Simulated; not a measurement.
# CuN2C2S2, PBE +U: a self-consistent calculation at fixed positions

Program: an electronic-structure code (development build), plane waves with its own PAW datasets. The cell is a known structure type with other elements put in, at an estimated volume. It was generated, and needn't be a real material.

## Input

Lengths are in Å, energies in eV and positions fractional. Keys for the starting density, mixing and convergence are left out.

```yaml
crystal:
  lattice:
    - [0.0, 3.779184, 0.0]
    - [5.406767, -1.889592, 0.0]
    - [1.770724, 0.0, -6.000881]
  atoms:
    - { symbol: Cu, position: [0.0, 0.0, 0.0] }
    - { symbol: "N", position: [0.86201, 0.72402, 0.82944] }
    - { symbol: "N", position: [0.13799, 0.27598, 0.17056] }
    - { symbol: C, position: [0.7618, 0.5236, 0.7829] }
    - { symbol: C, position: [0.2382, 0.4764, 0.2171] }
    - { symbol: S, position: [0.6218, 0.2436, 0.739] }
    - { symbol: S, position: [0.3782, 0.7564, 0.261] }
kpoints:
  mp_grid: { grid: [5, 4, 3], shift: [0.0, 0.5, 0.5] }
magnetization:
  spin_polarized: true
scf:
  occupations: { method: fermi_dirac }
hamiltonian:
  pseudopotentials: { kind: paw }
  xc: pbe
  hubbard:
    projectors: all-electron-ortho-atomic
    sites: [{ species: Cu, l: d, u_eff: 5.58 }]
    double_counting: amf
basis:
  ecutwfc: 420
```

## Result

- Free energy: -9697.3344 eV per cell, -1385.3335 eV per atom (its zero depends on the PAW datasets)
- Energy extrapolated to zero smearing: -9697.3325 eV per cell
- Valence electrons: 49
- k-points at the start of the run: 30
- Spin: collinear
- Total spin moment of the cell: about 1.0 μB

Electrons near each atom are the smooth valence density's integral over a sphere (radii in Å: Cu 1.40, N 1.02, C 1.06, S 1.32). The spheres may overlap, only waves up to 11 Å⁻¹ are summed, and the values aren't ionic charges. The spin moments are the program's own, from other spheres that don't overlap.

| Atom | Electrons | Spin moment, μB |
|---|---|---|
| Cu 1 | 18.24 | 0.79 |
| N 2 | 5.26 | 0.02 |
| N 3 | 5.26 | 0.02 |
| C 4 | 4.78 | 0.00 |
| C 5 | 4.78 | 0.00 |
| S 6 | 5.72 | 0.02 |
| S 7 | 5.72 | 0.02 |

Eigenvalues of the Hubbard occupation matrices (spin up; spin down):

- Cu 1 3d: 0.99 0.99 0.99 0.99 1.00; 0.24 0.99 0.99 0.99 1.00

Long-wave Fourier components of the smooth valence density, as the integral over the cell of the density times exp(-iG·r), in electrons:

| h k l | d, Å | Re | Im |
|---|---|---|---|
| 0 0 1 | 6.001 | 22.5 | 0.00 |
| 0 1 0 | 5.186 | 9.55 | 0.00 |
| 0 1 1 | 4.624 | 14.8 | 0.00 |
| 1 0 0 | 3.551 | 15.9 | 0.00 |
| 1 -1 0 | 3.551 | 15.9 | 0.00 |
| 0 1 -1 | 3.468 | 14.4 | 0.00 |
| 1 0 1 | 3.195 | 3.99 | 0.00 |
| 1 -1 -1 | 3.195 | 3.99 | 0.00 |
| 0 0 2 | 3.000 | 1.68 | 0.00 |
| 0 1 2 | 2.990 | 12.3 | 0.00 |
| 1 0 -1 | 2.934 | 28.5 | 0.00 |
| 1 -1 1 | 2.934 | 28.5 | 0.00 |
| 0 2 1 | 2.671 | 15.1 | 0.00 |
| 0 2 0 | 2.593 | 7.20 | 0.00 |

This state isn't known to be the ground state.
